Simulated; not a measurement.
# Fe2As2Zn, a composed functional +U: a self-consistent calculation at fixed positions

Program: an electronic-structure code (development build), plane waves with its own PAW datasets. The cell is a known structure type with other elements put in, at an estimated volume. It was generated, and needn't be a real material.

## Input

Lengths are in Å, energies in eV and positions fractional. Keys for the starting density, mixing and convergence are left out.

```yaml
crystal:
  lattice:
    - [4.080614, 0.0, 0.0]
    - [-2.040307, 3.533918, 0.0]
    - [0.0, 0.0, 6.542522]
  atoms:
    - { symbol: Fe, position: [0.3333, 0.6667, 0.36944] }
    - { symbol: Fe, position: [0.6667, 0.3333, 0.63056] }
    - { symbol: As, position: [0.3333, 0.6667, 0.76793] }
    - { symbol: As, position: [0.6667, 0.3333, 0.23207] }
    - { symbol: Zn, position: [0.0, 0.0, 0.0] }
kpoints:
  mp_grid: { grid: [5, 5, 3], shift: [0.0, 0.0, 0.5] }
magnetization:
  spin_polarized: false
scf:
  occupations: { method: methfessel_paxton, width: 0.1362 }
  lower_state_search: "off"
hamiltonian:
  pseudopotentials: { kind: paw }
  xc: { exchange: r2scan, correlation: pbe }
  hubbard:
    projectors: all-electron-ortho-atomic
    sites: [{ species: Fe, l: d, u_eff: 4.85 }]
basis:
  ecutwfc: 500
```

## Result

- Free energy: -22013.8832 eV per cell, -4402.7766 eV per atom (its zero depends on the PAW datasets)
- Energy extrapolated to zero smearing: -22013.8824 eV per cell
- Valence electrons: 74
- k-points at the start of the run: 24
- Spin: not polarised

Electrons near each atom are the smooth valence density's integral over a sphere (radii in Å: Fe 1.40, As 1.40, Zn 1.40). The spheres may overlap, only waves up to 11 Å⁻¹ are summed, and the values aren't ionic charges.

| Atom | Electrons |
|---|---|
| Fe 1 | 15.26 |
| Fe 2 | 15.26 |
| As 3 | 14.24 |
| As 4 | 14.24 |
| Zn 5 | 10.84 |

Eigenvalues of the Hubbard occupation matrices (for one spin):

- Fe 1 3d: 0.17 0.17 0.97 0.99 0.99
- Fe 2 3d: 0.17 0.17 0.97 0.99 0.99

Long-wave Fourier components of the smooth valence density, as its integral over the cell times exp(-iG·r), in electrons:

| h k l | d, Å | Re | Im |
|---|---|---|---|
| 0 0 1 | 6.543 | -6.01 | 0.00 |
| 0 1 0 | 3.534 | -14.4 | 0.00 |
| 1 0 0 | 3.534 | -14.4 | 0.00 |
| 1 -1 0 | 3.534 | -14.4 | 0.00 |
| 0 0 2 | 3.271 | -13.8 | 0.00 |
| 0 1 1 | 3.109 | 12.2 | 0.00 |
| 0 1 -1 | 3.109 | 18.3 | 0.00 |
| 1 0 1 | 3.109 | 18.3 | 0.00 |
| 1 0 -1 | 3.109 | 12.2 | 0.00 |
| 1 -1 1 | 3.109 | 12.2 | 0.00 |
| 1 -1 -1 | 3.109 | 18.4 | 0.00 |
| 0 1 2 | 2.401 | -3.90 | 0.00 |
| 0 1 -2 | 2.401 | 36.5 | 0.00 |
| 1 0 2 | 2.401 | 36.5 | 0.00 |

A later search on this cell and these settings reached a state 61 meV per atom lower, so the state above isn't the ground state.
